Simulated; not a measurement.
# Mn2O2, PBEsol +U: a self-consistent calculation at fixed positions

Program: an electronic-structure code (development build), plane waves with its own PAW datasets. The cell is a known structure type with other elements put in, at an estimated volume. It was generated, and needn't be a real material.

## Input

Lengths are in Å, energies in eV and positions fractional. Keys for the starting density, mixing and convergence are left out.

```yaml
crystal:
  lattice:
    - [2.22907675, 2.22907675, 0.0]
    - [-2.22907675, 2.22907675, 0.0]
    - [0.0, 0.0, 4.4581535]
  atoms:
    - { symbol: Mn, position: [0.0, 0.0, 0.0], spin: 5.0 }
    - { symbol: Mn, position: [0.5, 0.5, 0.5], spin: -5.0 }
    - { symbol: O, position: [0.0, 0.0, 0.5] }
    - { symbol: O, position: [0.5, 0.5, 0.0] }
kpoints:
  mp_grid: { grid: [6, 6, 4], shift: [0.5, 0.5, 0.5] }
magnetization:
  spin_polarized: true
scf:
  occupations: { method: fermi_dirac, width: 0.0554 }
hamiltonian:
  pseudopotentials: { kind: paw }
  xc: pbesol
  hubbard:
    projectors: all-electron-ortho-atomic
    sites: [{ species: Mn, l: d, u_eff: 3.9 }]
basis:
  ecutwfc: 420
```

## Result

- Free energy: -8857.3981 eV per cell, -2214.3495 eV per atom (its zero depends on the PAW datasets)
- Energy extrapolated to zero smearing: -8857.3981 eV per cell
- Valence electrons: 42
- k-points at the start of the run: 12
- Spin: collinear
- Total spin moment of the cell: about 0.0 μB

Electrons near each atom are the smooth valence density's integral over a sphere (radii in Å: Mn 1.40, O 0.95). The spheres may overlap, only waves up to 11 Å⁻¹ are summed, and the values aren't ionic charges. The spin moments are the program's own, from other spheres that don't overlap.

| Atom | Electrons | Spin moment, μB |
|---|---|---|
| Mn 1 | 14.15 | 4.26 |
| Mn 2 | 14.15 | -4.26 |
| O 3 | 5.67 | -0.06 |
| O 4 | 5.67 | 0.06 |

Long-wave Fourier components of the smooth valence density, as its integral over the cell times exp(-iG·r), in electrons:

| h k l | d, Å | Re | Im |
|---|---|---|---|
| 0 1 1 | 2.574 | 10.7 | 0.00 |
| 0 1 -1 | 2.574 | 10.7 | 0.00 |
| 1 0 1 | 2.574 | 10.7 | 0.00 |
| 1 0 -1 | 2.574 | 10.7 | 0.00 |
| 0 0 2 | 2.229 | 23.7 | 0.00 |
| 1 1 0 | 2.229 | 23.7 | 0.00 |
| 1 -1 0 | 2.229 | 23.7 | 0.00 |
| 0 2 0 | 1.576 | 15.3 | 0.00 |
| 1 1 2 | 1.576 | 15.3 | 0.00 |
| 1 1 -2 | 1.576 | 15.3 | 0.00 |
| 1 -1 2 | 1.576 | 15.3 | 0.00 |
| 1 -1 -2 | 1.576 | 15.3 | 0.00 |
| 2 0 0 | 1.576 | 15.3 | 0.00 |
| 0 1 3 | 1.344 | 6.13 | 0.00 |

This state isn't known to be the ground state.
